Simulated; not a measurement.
# EuPd2Sn, a composed functional: a self-consistent calculation at fixed positions

Program: an electronic-structure code (development build), plane waves with its own PAW datasets. The cell is a known structure type with other elements put in, at an estimated volume. It was generated, and needn't be a real material.

## Input

Lengths are in Å, energies in eV and positions fractional. Keys for the starting density, mixing and convergence are left out.

```yaml
crystal:
  lattice:
    - [0.0, 3.470915, 3.470915]
    - [3.470915, 0.0, 3.470915]
    - [3.470915, 3.470915, 0.0]
  atoms:
    - { symbol: Eu, position: [0.0, 0.0, 0.0], spin: -7.0 }
    - { symbol: Pd, position: [0.25, 0.25, 0.25], spin: -1.0 }
    - { symbol: Pd, position: [0.75, 0.75, 0.75], spin: 1.0 }
    - { symbol: Sn, position: [0.5, 0.5, 0.5] }
kpoints:
  mp_grid: { grid: [3, 3, 3], shift: [0, 0, 0] }
magnetization:
  spin_polarized: true
scf:
  occupations: { method: fermi_dirac }
hamiltonian:
  pseudopotentials: { kind: paw }
  xc: { exchange: pbesol, correlation: pbesol, exx: { coeff: 0.367 } }
basis:
  ecutwfc: 420
```

## Result

The hybrid ran on the mesh above. Its free energy and density were then corrected to a 5×5×5 mesh, by adding the change that a PBEsol run showed between the two meshes.

- Free energy: -28569.7335 eV per cell, -7142.4334 eV per atom (its zero depends on the PAW datasets)
- Valence electrons: 67
- k-points at the start of the run: 4
- Spin: collinear
- Total spin moment of the cell: about -7.0 μB

Electrons near each atom are the smooth valence density's integral over a sphere (radii in Å: Eu 1.40, Pd 1.40, Sn 1.40). The spheres may overlap, only waves up to 11 Å⁻¹ are summed, and the values aren't ionic charges. The spin moments are the program's own, from other spheres that don't overlap.

| Atom | Electrons | Spin moment, μB |
|---|---|---|
| Eu 1 | 14.95 | -6.91 |
| Pd 2 | 17.29 | -0.04 |
| Pd 3 | 17.29 | -0.04 |
| Sn 4 | 12.17 | -0.06 |

Long-wave Fourier components of the smooth valence density, as the integral over the cell of the density times exp(-iG·r), in electrons:

| h k l | d, Å | Re | Im |
|---|---|---|---|
| 1 1 1 | 4.008 | 2.04 | 0.00 |
| 0 1 0 | 4.008 | 2.04 | 0.00 |
| 1 0 0 | 4.008 | 2.04 | 0.00 |
| 0 0 1 | 4.008 | 2.04 | 0.00 |
| 0 1 1 | 3.471 | -5.89 | 0.00 |
| 1 0 1 | 3.471 | -5.89 | 0.00 |
| 1 1 0 | 3.471 | -5.89 | 0.00 |
| 1 1 2 | 2.454 | 34.1 | 0.00 |
| 1 2 1 | 2.454 | 34.1 | 0.00 |
| 1 -1 0 | 2.454 | 34.1 | 0.00 |
| 2 1 1 | 2.454 | 34.1 | 0.00 |
| 0 1 -1 | 2.454 | 34.1 | 0.00 |
| 1 0 -1 | 2.454 | 34.1 | 0.00 |
| 0 1 2 | 2.093 | 1.00 | 0.00 |

This state isn't known to be the ground state. The atoms' spin moments are those before the correction to the finer mesh.
